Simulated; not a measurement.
# Mg4Zn8, PBE: a self-consistent calculation at fixed positions

Program: an electronic-structure code (development build), plane waves with its own PAW datasets. The cell matches entry 5910078 of the Crystallography Open Database, at 0.974 times its volume per atom.

## Input

Lengths are in Å, energies in eV and positions fractional. Keys for the starting density, mixing and convergence are left out.

```yaml
crystal:
  lattice:
    - [2.552745, 4.421483, 0.0]
    - [-2.552745, 4.421483, 0.0]
    - [0.0, 0.0, 8.40671]
  atoms:
    - { symbol: Mg, position: [0.33333, 0.33334, 0.06681] }
    - { symbol: Mg, position: [0.66667, 0.66666, 0.56681] }
    - { symbol: Mg, position: [0.33333, 0.33334, 0.43319] }
    - { symbol: Mg, position: [0.66667, 0.66666, 0.93319] }
    - { symbol: Zn, position: [0.0, 0.0, 0.0] }
    - { symbol: Zn, position: [0.0, 0.0, 0.5] }
    - { symbol: Zn, position: [0.33977, 0.83011, 0.25] }
    - { symbol: Zn, position: [0.16988, 0.16989, 0.75] }
    - { symbol: Zn, position: [0.83012, 0.33976, 0.25] }
    - { symbol: Zn, position: [0.66023, 0.16989, 0.75] }
    - { symbol: Zn, position: [0.83012, 0.83011, 0.25] }
    - { symbol: Zn, position: [0.16988, 0.66024, 0.75] }
kpoints:
  mp_grid: { grid: [4, 4, 2], shift: [0.0, 0.0, 0.0] }
magnetization:
  spin_polarized: false
scf:
  occupations: { method: fermi_dirac, width: 0.1487 }
  lower_state_search: "off"
hamiltonian:
  pseudopotentials: { kind: paw }
  xc: pbe
basis:
  ecutwfc: 420
```

## Result

- Free energy: -34248.9068 eV per cell, -2854.0756 eV per atom (its zero depends on the PAW datasets)
- Energy extrapolated to zero smearing: -34248.7783 eV per cell
- Valence electrons: 136
- k-points at the start of the run: 8
- Spin: not polarised

Electrons near each atom are the smooth valence density's integral over a sphere (radii in Å: Mg 1.40, Zn 1.40). The spheres may overlap, only waves up to 11 Å⁻¹ are summed, and the values aren't ionic charges.

| Atom | Electrons |
|---|---|
| Mg 1 | 8.95 |
| Mg 2 | 8.95 |
| Mg 3 | 8.95 |
| Mg 4 | 8.95 |
| Zn 5 | 11.50 |
| Zn 6 | 11.50 |
| Zn 7 | 11.51 |
| Zn 8 | 11.51 |
| Zn 9 | 11.51 |
| Zn 10 | 11.51 |
| Zn 11 | 11.51 |
| Zn 12 | 11.51 |

Long-wave Fourier components of the smooth valence density, as its integral over the cell times exp(-iG·r), in electrons:

| h k l | d, Å | Re | Im |
|---|---|---|---|
| 0 1 0 | 4.421 | 12.2 | 0.00 |
| 1 0 0 | 4.421 | 12.2 | 0.00 |
| 1 1 0 | 4.421 | 12.2 | 0.00 |
| 0 0 2 | 4.203 | -17.7 | 0.00 |
| 0 1 1 | 3.913 | 6.24 | 0.00 |
| 0 1 -1 | 3.913 | -6.24 | 0.00 |
| 1 0 1 | 3.913 | 6.24 | 0.00 |
| 1 0 -1 | 3.913 | -6.24 | 0.00 |
| 1 1 1 | 3.913 | -6.24 | 0.00 |
| 1 1 -1 | 3.913 | 6.24 | 0.00 |
| 0 1 2 | 3.046 | 0.25 | 0.00 |
| 0 1 -2 | 3.046 | 0.25 | 0.00 |
| 1 0 2 | 3.046 | 0.25 | 0.00 |
| 1 0 -2 | 3.046 | 0.25 | 0.00 |

This state isn't known to be the ground state.
